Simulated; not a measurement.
# Rh3LuC, a composed functional: a self-consistent calculation at fixed positions

Program: an electronic-structure code (development build), plane waves with its own PAW datasets. The cell is a known structure type with other elements put in, at an estimated volume. It was generated, and needn't be a real material.

## Input

Lengths are in Å, energies in eV and positions fractional. Keys for the starting density, mixing and convergence are left out.

```yaml
crystal:
  lattice:
    - [4.109917, 0.0, 0.0]
    - [0.0, 4.109917, 0.0]
    - [0.0, 0.0, 4.109917]
  atoms:
    - { symbol: Rh, position: [0.0, 0.5, 0.5] }
    - { symbol: Rh, position: [0.5, 0.0, 0.5] }
    - { symbol: Rh, position: [0.5, 0.5, 0.0] }
    - { symbol: Lu, position: [0.0, 0.0, 0.0] }
    - { symbol: C, position: [0.5, 0.5, 0.5] }
kpoints:
  mp_grid: { grid: [5, 5, 5], shift: [0.0, 0.0, 0.0] }
magnetization:
  spin_polarized: false
scf:
  occupations: { method: fermi_dirac, width: 0.0294 }
  lower_state_search: "off"
hamiltonian:
  pseudopotentials: { kind: paw }
  xc: { exchange: rpw86, correlation: lda }
basis:
  ecutwfc: 420
```

## Result

- Free energy: -34637.7220 eV per cell, -6927.5444 eV per atom (its zero depends on the PAW datasets)
- Energy extrapolated to zero smearing: -34637.7201 eV per cell
- Valence electrons: 80
- k-points at the start of the run: 10
- Spin: not polarised

Electrons near each atom are the smooth valence density's integral over a sphere (radii in Å: Rh 1.40, Lu 1.40, C 1.06). The spheres may overlap, only waves up to 11 Å⁻¹ are summed, and the values aren't ionic charges.

| Atom | Electrons |
|---|---|
| Rh 1 | 16.63 |
| Rh 2 | 16.63 |
| Rh 3 | 16.63 |
| Lu 4 | 23.06 |
| C 5 | 4.15 |

Long-wave Fourier components of the smooth valence density, as its integral over the cell times exp(-iG·r), in electrons:

| h k l | d, Å | Re | Im |
|---|---|---|---|
| 0 0 1 | 4.110 | 3.90 | 0.00 |
| 0 1 0 | 4.110 | 3.90 | 0.00 |
| 1 0 0 | 4.110 | 3.90 | 0.00 |
| 0 1 1 | 2.906 | 8.56 | 0.00 |
| 0 1 -1 | 2.906 | 8.56 | 0.00 |
| 1 0 1 | 2.906 | 8.56 | 0.00 |
| 1 0 -1 | 2.906 | 8.56 | 0.00 |
| 1 1 0 | 2.906 | 8.56 | 0.00 |
| 1 -1 0 | 2.906 | 8.56 | 0.00 |
| 1 1 1 | 2.373 | 38.3 | 0.00 |
| 1 1 -1 | 2.373 | 38.3 | 0.00 |
| 1 -1 1 | 2.373 | 38.3 | 0.00 |
| 1 -1 -1 | 2.373 | 38.3 | 0.00 |
| 0 0 2 | 2.055 | 35.2 | 0.00 |

This state isn't known to be the ground state.
